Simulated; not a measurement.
# Se2CrCuS, r2SCAN: a self-consistent calculation at fixed positions

Program: an electronic-structure code (development build), plane waves with its own PAW datasets. The cell is a crystal's, with a point defect. It was generated, and needn't be a real material.

## Input

Lengths are in Å, energies in eV and positions fractional. Keys for the starting density, mixing and convergence are left out.

```yaml
crystal:
  lattice:
    - [3.984992, 0.065914, -0.032454]
    - [-1.935413, 3.479153, -0.069465]
    - [-2.030471, 0.963949, 6.950779]
  atoms:
    - { symbol: Se, position: [0.27271, 0.749802, 0.774795] }
    - { symbol: Cr, position: [0.96482, 0.955953, 0.987523] }
    - { symbol: Cu, position: [0.135264, 0.834678, 0.432995] }
    - { symbol: Se, position: [0.710532, 0.287156, 0.210592] }
    - { symbol: S, position: [0.914252, 0.182625, 0.571339] }
kpoints:
  mp_grid: { grid: [5, 5, 3], shift: [0.0, 0.0, 0.5] }
magnetization:
  spin_polarized: false
scf:
  occupations: { method: fermi_dirac, width: 0.011 }
  lower_state_search: "off"
hamiltonian:
  pseudopotentials: { kind: paw }
  xc: r2scan
basis:
  ecutwfc: 500
```

## Result

- Free energy: -21872.8168 eV per cell, -4374.5634 eV per atom (its zero depends on the PAW datasets)
- Energy extrapolated to zero smearing: -21872.8148 eV per cell
- Valence electrons: 71
- k-points at the start of the run: 38
- Spin: not polarised

Electrons near each atom are the smooth valence density's integral over a sphere (radii in Å: Se 1.40, Cr 1.40, Cu 1.40, S 1.32). The spheres may overlap, only waves up to 11 Å⁻¹ are summed, and the values aren't ionic charges.

| Atom | Electrons |
|---|---|
| Se 1 | 15.01 |
| Cr 2 | 12.89 |
| Cu 3 | 18.46 |
| Se 4 | 14.98 |
| S 5 | 5.33 |

Long-wave Fourier components of the smooth valence density, as its integral over the cell times exp(-iG·r), in electrons:

| h k l | d, Å | Re | Im |
|---|---|---|---|
| 0 0 1 | 6.956 | -2.33 | -3.82 |
| 0 1 0 | 3.487 | 16.1 | 13.5 |
| 0 0 2 | 3.478 | 0.72 | 8.57 |
| 1 0 0 | 3.443 | 18.1 | -7.93 |
| 1 0 -1 | 3.368 | -19.5 | 13.3 |
| 1 -1 -1 | 3.366 | 24.3 | 7.65 |
| 0 1 1 | 3.277 | -15.2 | -6.96 |
| 1 -1 0 | 3.258 | -16.6 | -15.6 |
| 0 1 -1 | 2.979 | 15.6 | -8.23 |
| 1 0 1 | 2.864 | 12.5 | 10.3 |
| 1 -1 -2 | 2.844 | 14.6 | -4.76 |
| 1 0 -2 | 2.739 | 3.16 | -11.0 |
| 1 -1 1 | 2.658 | -3.10 | 9.80 |
| 0 1 2 | 2.623 | -3.01 | 15.0 |

This state isn't known to be the ground state.
